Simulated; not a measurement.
# Ru3Zr3Si3, a composed functional: a self-consistent calculation at fixed positions

Program: an electronic-structure code (development build), plane waves with its own PAW datasets. The cell is strained, with displaced atoms. It was generated, and needn't be a real material.

## Input

Lengths are in Å, energies in eV and positions fractional. Keys for the starting density, mixing and convergence are left out.

```yaml
crystal:
  lattice:
    - [3.404959, 5.795669, -0.16368]
    - [-3.203105, 5.679129, -0.163379]
    - [-0.000166, -0.103731, 3.564089]
  atoms:
    - { symbol: Ru, position: [0.279584, 0.691375, 0.022191] }
    - { symbol: Ru, position: [0.718701, 0.00976, 0.000691] }
    - { symbol: Ru, position: [8.0e-05, 0.272933, 0.971606] }
    - { symbol: Zr, position: [0.589389, 0.4113, 0.563444] }
    - { symbol: Zr, position: [0.434484, 0.996845, 0.505543] }
    - { symbol: Zr, position: [0.99329, 0.614694, 0.495791] }
    - { symbol: Si, position: [0.985233, 0.023048, 0.477167] }
    - { symbol: Si, position: [0.298126, 0.34757, 0.995025] }
    - { symbol: Si, position: [0.659803, 0.676735, 0.010774] }
kpoints:
  mp_grid: { grid: [3, 3, 5], shift: [0.5, 0.0, 0.5] }
magnetization:
  spin_polarized: false
scf:
  occupations: { method: gaussian, width: 0.0144 }
  lower_state_search: "off"
hamiltonian:
  pseudopotentials: { kind: paw }
  xc: { exchange: pbe, correlation: pbe }
basis:
  ecutwfc: 420
```

## Result

- Free energy: -32099.7785 eV per cell, -3566.6421 eV per atom (its zero depends on the PAW datasets)
- Energy extrapolated to zero smearing: -32099.7777 eV per cell
- Valence electrons: 96
- k-points at the start of the run: 23
- Spin: not polarised

Electrons near each atom are the smooth valence density's integral over a sphere (radii in Å: Ru 1.40, Zr 1.40, Si 1.40). The spheres may overlap, only waves up to 11 Å⁻¹ are summed, and the values aren't ionic charges.

| Atom | Electrons |
|---|---|
| Ru 1 | 15.57 |
| Ru 2 | 15.56 |
| Ru 3 | 15.53 |
| Zr 4 | 10.41 |
| Zr 5 | 10.40 |
| Zr 6 | 10.37 |
| Si 7 | 3.87 |
| Si 8 | 4.44 |
| Si 9 | 4.17 |

Long-wave Fourier components of the smooth valence density, as its integral over the cell times exp(-iG·r), in electrons:

| h k l | d, Å | Re | Im |
|---|---|---|---|
| 1 0 0 | 5.811 | 1.58 | 1.59 |
| 1 1 0 | 5.728 | 2.67 | 4.18 |
| 0 1 0 | 5.637 | 0.87 | -0.36 |
| 0 0 1 | 3.560 | 13.9 | 2.95 |
| 2 1 0 | 3.357 | -13.9 | -11.5 |
| 1 -1 0 | 3.303 | -17.0 | 14.2 |
| 1 2 0 | 3.256 | -22.5 | 9.21 |
| 1 1 -1 | 3.104 | 6.90 | 0.13 |
| 1 0 -1 | 3.074 | 10.4 | -0.53 |
| 0 1 -1 | 3.051 | 1.28 | -0.37 |
| 1 0 1 | 2.998 | 5.68 | -1.45 |
| 0 1 1 | 2.970 | 10.1 | -3.54 |
| 1 1 1 | 2.948 | 10.9 | 1.23 |
| 2 0 0 | 2.906 | 3.68 | -0.85 |

This state isn't known to be the ground state.
